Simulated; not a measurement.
# Ba2Zn2P2F2, r2SCAN: a self-consistent calculation at fixed positions

Program: an electronic-structure code (development build), plane waves with its own PAW datasets. The cell is strained, with displaced atoms. It was generated, and needn't be a real material.

## Input

Lengths are in Å, energies in eV and positions fractional. Keys for the starting density, mixing and convergence are left out.

```yaml
crystal:
  lattice:
    - [4.177205, -0.010504, -0.080399]
    - [-0.010504, 4.175086, -0.047975]
    - [-0.182943, -0.109164, 9.810944]
  atoms:
    - { symbol: Ba, position: [0.231436, 0.246817, 0.338204] }
    - { symbol: Ba, position: [0.772742, 0.774952, 0.667703] }
    - { symbol: Zn, position: [0.29042, 0.751612, 0.993569] }
    - { symbol: Zn, position: [0.792854, 0.271618, 0.000255] }
    - { symbol: P, position: [0.782977, 0.741503, 0.157958] }
    - { symbol: P, position: [0.211735, 0.253448, 0.847638] }
    - { symbol: F, position: [0.282053, 0.77839, 0.500445] }
    - { symbol: F, position: [0.759692, 0.287617, 0.490815] }
kpoints:
  mp_grid: { grid: [4, 4, 2], shift: [0.0, 0.0, 0.5] }
magnetization:
  spin_polarized: false
scf:
  occupations: { method: fermi_dirac }
  lower_state_search: "off"
hamiltonian:
  pseudopotentials: { kind: paw }
  xc: r2scan
basis:
  ecutwfc: 500
```

## Result

- Free energy: -21728.6361 eV per cell, -2716.0795 eV per atom (its zero depends on the PAW datasets)
- Energy extrapolated to zero smearing: -21728.6358 eV per cell
- Valence electrons: 68
- k-points at the start of the run: 16
- Spin: not polarised

Electrons near each atom are the smooth valence density's integral over a sphere (radii in Å: Ba 1.40, Zn 1.40, P 1.39, F 0.96). The spheres may overlap, only waves up to 11 Å⁻¹ are summed, and the values aren't ionic charges.

| Atom | Electrons |
|---|---|
| Ba 1 | 7.37 |
| Ba 2 | 7.34 |
| Zn 3 | 11.18 |
| Zn 4 | 11.25 |
| P 5 | 4.48 |
| P 6 | 4.54 |
| F 7 | 6.74 |
| F 8 | 6.74 |

Long-wave Fourier components of the smooth valence density, as its integral over the cell times exp(-iG·r), in electrons:

| h k l | d, Å | Re | Im |
|---|---|---|---|
| 0 0 1 | 9.804 | 5.42 | 0.11 |
| 0 0 2 | 4.902 | 24.7 | 1.84 |
| 1 0 0 | 4.175 | 2.09 | 0.06 |
| 0 1 0 | 4.174 | -0.85 | 0.08 |
| 1 0 -1 | 3.895 | 4.25 | -0.11 |
| 0 1 -1 | 3.873 | 3.18 | -0.67 |
| 0 1 1 | 3.809 | -5.88 | 0.88 |
| 1 0 1 | 3.790 | -2.00 | 0.05 |
| 0 0 3 | 3.268 | 9.66 | -0.16 |
| 1 0 -2 | 3.240 | -12.2 | -0.17 |
| 0 1 -2 | 3.214 | -12.3 | 0.36 |
| 0 1 2 | 3.143 | 8.49 | -0.69 |
| 1 0 2 | 3.120 | 8.52 | -0.41 |
| 1 -1 0 | 2.960 | -17.3 | 2.70 |

This state isn't known to be the ground state.
